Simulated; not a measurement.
# O6NiMoSr2, PBE: a self-consistent calculation at fixed positions

Program: an electronic-structure code (development build), plane waves with its own PAW datasets. The cell matches entry 4031530 of the Crystallography Open Database, at 0.982 times its volume per atom.

## Input

Lengths are in Å, energies in eV and positions fractional. Keys for the starting density, mixing and convergence are left out.

```yaml
crystal:
  lattice:
    - [0.0, 5.515517, 0.0]
    - [5.515517, 0.0, 0.0]
    - [2.757758, 2.757758, -3.923666]
  atoms:
    - { symbol: O, position: [0.2426, 0.2426, 0.5148] }
    - { symbol: O, position: [0.7574, 0.7574, 0.4852] }
    - { symbol: Ni, position: [0.5, 0.5, 0.0] }
    - { symbol: Mo, position: [0.0, 0.0, 0.0] }
    - { symbol: Sr, position: [0.75, 0.25, 0.5] }
    - { symbol: Sr, position: [0.25, 0.75, 0.5] }
    - { symbol: O, position: [0.2187, 0.2689, 0.0] }
    - { symbol: O, position: [0.2689, 0.7813, 0.0] }
    - { symbol: O, position: [0.7813, 0.7311, 0.0] }
    - { symbol: O, position: [0.7311, 0.2187, 0.0] }
kpoints:
  mp_grid: { grid: [4, 4, 5], shift: [0.0, 0.0, 0.5] }
magnetization:
  spin_polarized: false
scf:
  occupations: { method: fermi_dirac }
  lower_state_search: "off"
hamiltonian:
  pseudopotentials: { kind: paw }
  xc: pbe
basis:
  ecutwfc: 420
```

## Result

- Free energy: -21295.4642 eV per cell, -2129.5464 eV per atom (its zero depends on the PAW datasets)
- Energy extrapolated to zero smearing: -21295.3984 eV per cell
- Valence electrons: 88
- k-points at the start of the run: 42
- Spin: not polarised

Electrons near each atom are the smooth valence density's integral over a sphere (radii in Å: O 0.95, Ni 1.38, Mo 1.40, Sr 1.40). The spheres may overlap, only waves up to 11 Å⁻¹ are summed, and the values aren't ionic charges.

| Atom | Electrons |
|---|---|
| O 1 | 5.74 |
| O 2 | 5.74 |
| Ni 3 | 18.03 |
| Mo 4 | 13.94 |
| Sr 5 | 8.06 |
| Sr 6 | 8.06 |
| O 7 | 5.74 |
| O 8 | 5.74 |
| O 9 | 5.74 |
| O 10 | 5.74 |

Long-wave Fourier components of the smooth valence density, as its integral over the cell times exp(-iG·r), in electrons:

| h k l | d, Å | Re | Im |
|---|---|---|---|
| 0 1 0 | 4.512 | -4.02 | 0.00 |
| 0 1 1 | 4.512 | -4.02 | 0.00 |
| 1 0 0 | 4.512 | -4.02 | 0.00 |
| 1 0 1 | 4.512 | -4.02 | 0.00 |
| 0 0 1 | 3.924 | 22.5 | 0.00 |
| 1 -1 0 | 3.900 | 21.9 | 0.00 |
| 1 1 1 | 3.900 | 21.9 | 0.00 |
| 1 1 0 | 2.766 | 19.3 | 0.00 |
| 1 -1 1 | 2.766 | 19.3 | 0.00 |
| 1 -1 -1 | 2.766 | 19.3 | 0.00 |
| 1 1 2 | 2.766 | 19.3 | 0.00 |
| 0 2 1 | 2.758 | 20.5 | 0.00 |
| 2 0 1 | 2.758 | 20.5 | 0.00 |
| 0 1 2 | 2.364 | -6.68 | 0.00 |

This state isn't known to be the ground state.
